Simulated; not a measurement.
# Th2Mg4, PBE: a self-consistent calculation at fixed positions

Program: an electronic-structure code (development build), plane waves with its own PAW datasets. The cell is a crystal's, with a point defect. It was generated, and needn't be a real material.

## Input

Lengths are in Å, energies in eV and positions fractional. Keys for the starting density, mixing and convergence are left out.

```yaml
crystal:
  lattice:
    - [-0.055328, 4.278999, 4.358277]
    - [4.295253, -0.015848, 4.318797]
    - [4.321221, 4.265488, -0.041816]
  atoms:
    - { symbol: Th, position: [0.101859, 0.934136, 0.00739] }
    - { symbol: Mg, position: [0.24775, 0.284385, 0.254264] }
    - { symbol: Th, position: [0.611946, 0.630152, 0.615136] }
    - { symbol: Mg, position: [0.104331, 0.561257, 0.703916] }
    - { symbol: Mg, position: [0.657457, 0.645182, 0.099435] }
    - { symbol: Mg, position: [0.733726, 0.060854, 0.607514] }
kpoints:
  mp_grid: { grid: [4, 4, 4], shift: [0.0, 0.5, 0.5] }
magnetization:
  spin_polarized: false
scf:
  occupations: { method: fermi_dirac }
  lower_state_search: "off"
hamiltonian:
  pseudopotentials: { kind: paw }
  xc: pbe
basis:
  ecutwfc: 420
```

## Result

- Free energy: -34160.3187 eV per cell, -5693.3864 eV per atom (its zero depends on the PAW datasets)
- Energy extrapolated to zero smearing: -34160.2227 eV per cell
- Valence electrons: 64
- k-points at the start of the run: 32
- Spin: not polarised

Electrons near each atom are the smooth valence density's integral over a sphere (radii in Å: Th 1.40, Mg 1.40). The spheres may overlap, only waves up to 11 Å⁻¹ are summed, and the values aren't ionic charges.

| Atom | Electrons |
|---|---|
| Th 1 | 8.53 |
| Mg 2 | 8.82 |
| Th 3 | 8.65 |
| Mg 4 | 9.09 |
| Mg 5 | 9.11 |
| Mg 6 | 9.03 |

Long-wave Fourier components of the smooth valence density, as its integral over the cell times exp(-iG·r), in electrons:

| h k l | d, Å | Re | Im |
|---|---|---|---|
| 1 0 0 | 5.035 | 1.56 | 2.31 |
| 0 0 1 | 5.014 | -0.52 | 4.82 |
| 0 1 0 | 4.975 | -5.35 | 7.23 |
| 1 1 1 | 4.951 | -5.69 | -3.90 |
| 1 1 0 | 4.359 | -5.78 | 0.64 |
| 0 1 1 | 4.335 | -6.74 | 4.93 |
| 1 0 1 | 4.280 | -3.35 | -1.68 |
| 1 0 -1 | 3.103 | 6.82 | -8.63 |
| 1 -1 0 | 3.056 | 9.52 | 6.44 |
| 0 1 -1 | 3.055 | 5.07 | 5.56 |
| 2 1 1 | 3.053 | 9.92 | -14.4 |
| 1 2 1 | 3.046 | 12.8 | -3.51 |
| 1 1 2 | 3.035 | 13.2 | -7.10 |
| 2 1 0 | 2.638 | 5.40 | 16.0 |

This state isn't known to be the ground state.
